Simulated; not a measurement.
# Sn2Sm2Au2, r2SCAN: a self-consistent calculation at fixed positions

Program: an electronic-structure code (development build), plane waves with its own PAW datasets. The cell is a known structure type with other elements put in, at an estimated volume. It was generated, and needn't be a real material.

## Input

Lengths are in Å, energies in eV and positions fractional. Keys for the starting density, mixing and convergence are left out.

```yaml
crystal:
  lattice:
    - [3.32361704, 3.32361704, 6.64723407]
    - [-3.32361704, 3.32361704, 0.0]
    - [3.32361704, 3.32361704, 0.0]
  atoms:
    - { symbol: Sn, position: [0.0, 0.0, 0.0] }
    - { symbol: Sn, position: [0.5, 0.5, 0.0] }
    - { symbol: Sm, position: [0.0, 0.5, 0.5], spin: 5.0 }
    - { symbol: Sm, position: [0.5, 0.0, 0.5], spin: -5.0 }
    - { symbol: Au, position: [0.25, 0.0, 0.25] }
    - { symbol: Au, position: [0.75, 0.5, 0.25] }
kpoints:
  mp_grid: { grid: [3, 4, 5], shift: [0.5, 0.0, 0.5] }
magnetization:
  spin_polarized: true
scf:
  occupations: { method: fermi_dirac }
hamiltonian:
  pseudopotentials: { kind: paw }
  xc: r2scan
basis:
  ecutwfc: 500
```

## Result

- Free energy: -54925.1891 eV per cell, -9154.1982 eV per atom (its zero depends on the PAW datasets)
- Energy extrapolated to zero smearing: -54925.0830 eV per cell
- Valence electrons: 98
- k-points at the start of the run: 24
- Spin: collinear
- Total spin moment of the cell: about 0.0 μB

Electrons near each atom are the smooth valence density's integral over a sphere (radii in Å: Sn 1.40, Sm 1.40, Au 1.40). The spheres may overlap, only waves up to 11 Å⁻¹ are summed, and the values aren't ionic charges. The spin moments are the program's own, from other spheres that don't overlap.

| Atom | Electrons | Spin moment, μB |
|---|---|---|
| Sn 1 | 12.35 | 0.00 |
| Sn 2 | 12.35 | 0.00 |
| Sm 3 | 13.79 | 5.38 |
| Sm 4 | 13.79 | -5.38 |
| Au 5 | 18.10 | 0.00 |
| Au 6 | 18.10 | 0.00 |

Long-wave Fourier components of the smooth valence density, as the integral over the cell of the density times exp(-iG·r), in electrons:

| h k l | d, Å | Re | Im |
|---|---|---|---|
| 1 1 0 | 3.838 | -1.60 | -28.1 |
| 1 -1 0 | 3.838 | -1.60 | -28.1 |
| 2 0 1 | 3.838 | -1.59 | 28.1 |
| 0 0 1 | 3.838 | -1.60 | -28.1 |
| 1 1 1 | 3.324 | 11.3 | 0.00 |
| 1 -1 1 | 3.324 | 11.3 | 0.00 |
| 2 0 0 | 3.324 | 11.3 | 0.00 |
| 0 2 0 | 2.350 | 43.7 | 0.00 |
| 2 0 2 | 2.350 | 43.7 | 0.00 |
| 3 1 1 | 2.350 | 43.7 | 0.01 |
| 3 -1 1 | 2.350 | 43.7 | 0.01 |
| 1 1 -1 | 2.350 | 43.7 | 0.01 |
| 1 -1 -1 | 2.350 | 43.7 | 0.01 |
| 0 2 1 | 2.004 | 0.08 | -13.9 |

This state isn't known to be the ground state. An open f shell has many self-consistent states, and a run often ends in a higher one.
